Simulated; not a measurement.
# Li4Mg2Sn2Se8, a composed functional: a self-consistent calculation at fixed positions

Program: an electronic-structure code (development build), plane waves with its own PAW datasets. The cell is a slab in vacuum. It was generated, and needn't be a real material.

## Input

Lengths are in Å, energies in eV and positions fractional. Keys for the starting density, mixing and convergence are left out.

```yaml
crystal:
  lattice:
    - [8.526328, 0.0, 0.0]
    - [0.275541, -9.914966, 0.0]
    - [0.0, 0.0, 16.480727]
  atoms:
    - { symbol: Li, position: [0.325247, 0.228864, 0.032083] }
    - { symbol: Li, position: [0.834442, 0.304943, 0.286717] }
    - { symbol: Li, position: [0.048742, 0.941951, 0.172778] }
    - { symbol: Li, position: [0.589254, 0.529389, 0.114894] }
    - { symbol: Mg, position: [0.579327, 0.976981, 0.178909] }
    - { symbol: Mg, position: [0.085894, 0.532526, 0.142862] }
    - { symbol: Sn, position: [0.343135, 0.780603, 0.002643] }
    - { symbol: Sn, position: [0.829622, 0.224409, 0.043739] }
    - { symbol: Se, position: [0.34287, 0.079498, 0.18018] }
    - { symbol: Se, position: [0.855584, 0.511914, 0.20596] }
    - { symbol: Se, position: [0.615266, 0.380269, 0.021826] }
    - { symbol: Se, position: [0.063904, 0.772255, 0.062494] }
    - { symbol: Se, position: [0.851105, 0.10149, 0.166957] }
    - { symbol: Se, position: [0.342391, 0.518478, 0.212695] }
    - { symbol: Se, position: [0.590029, 0.768822, 0.061709] }
    - { symbol: Se, position: [0.102638, 0.336858, 0.035968] }
kpoints:
  mp_grid: { grid: [2, 2, 1], shift: [0.5, 0.0, 0.0] }
magnetization:
  spin_polarized: false
scf:
  occupations: { method: fermi_dirac }
  lower_state_search: "off"
hamiltonian:
  pseudopotentials: { kind: paw }
  xc: { exchange: rpw86, correlation: vwn5 }
basis:
  ecutwfc: 420
```

## Result

- Free energy: -61328.9056 eV per cell, -3833.0566 eV per atom (its zero depends on the PAW datasets)
- Energy extrapolated to zero smearing: -61328.6776 eV per cell
- Valence electrons: 188
- k-points at the start of the run: 2
- Spin: not polarised

Electrons near each atom are the smooth valence density's integral over a sphere (radii in Å: Li 1.40, Mg 1.40, Sn 1.40, Se 1.40). The spheres may overlap, only waves up to 11 Å⁻¹ are summed, and the values aren't ionic charges.

| Atom | Electrons |
|---|---|
| Li 1 | 2.74 |
| Li 2 | 2.39 |
| Li 3 | 2.72 |
| Li 4 | 3.02 |
| Mg 5 | 9.03 |
| Mg 6 | 9.25 |
| Sn 7 | 12.25 |
| Sn 8 | 12.33 |
| Se 9 | 15.01 |
| Se 10 | 15.08 |
| Se 11 | 15.11 |
| Se 12 | 14.99 |
| Se 13 | 15.22 |
| Se 14 | 14.83 |
| Se 15 | 15.11 |
| Se 16 | 15.07 |

Long-wave Fourier components of the smooth valence density, as its integral over the cell times exp(-iG·r), in electrons:

| h k l | d, Å | Re | Im |
|---|---|---|---|
| 0 0 1 | 16.481 | 126 | -105 |
| 0 1 0 | 9.915 | -16.5 | -7.20 |
| 1 0 0 | 8.523 | 2.86 | 2.39 |
| 0 1 1 | 8.496 | -15.4 | 6.06 |
| 0 1 -1 | 8.496 | -1.78 | -8.27 |
| 0 0 2 | 8.240 | 20.3 | -99.8 |
| 1 0 1 | 7.571 | 4.70 | -3.54 |
| 1 0 -1 | 7.571 | -1.43 | 6.02 |
| 1 1 0 | 6.554 | 8.16 | -12.1 |
| 1 -1 0 | 6.376 | -29.5 | 16.3 |
| 0 1 2 | 6.337 | -4.64 | 4.30 |
| 0 1 -2 | 6.337 | -1.81 | 7.97 |
| 1 1 1 | 6.090 | 12.9 | -5.20 |
| 1 1 -1 | 6.090 | 11.2 | -18.7 |

This state isn't known to be the ground state.
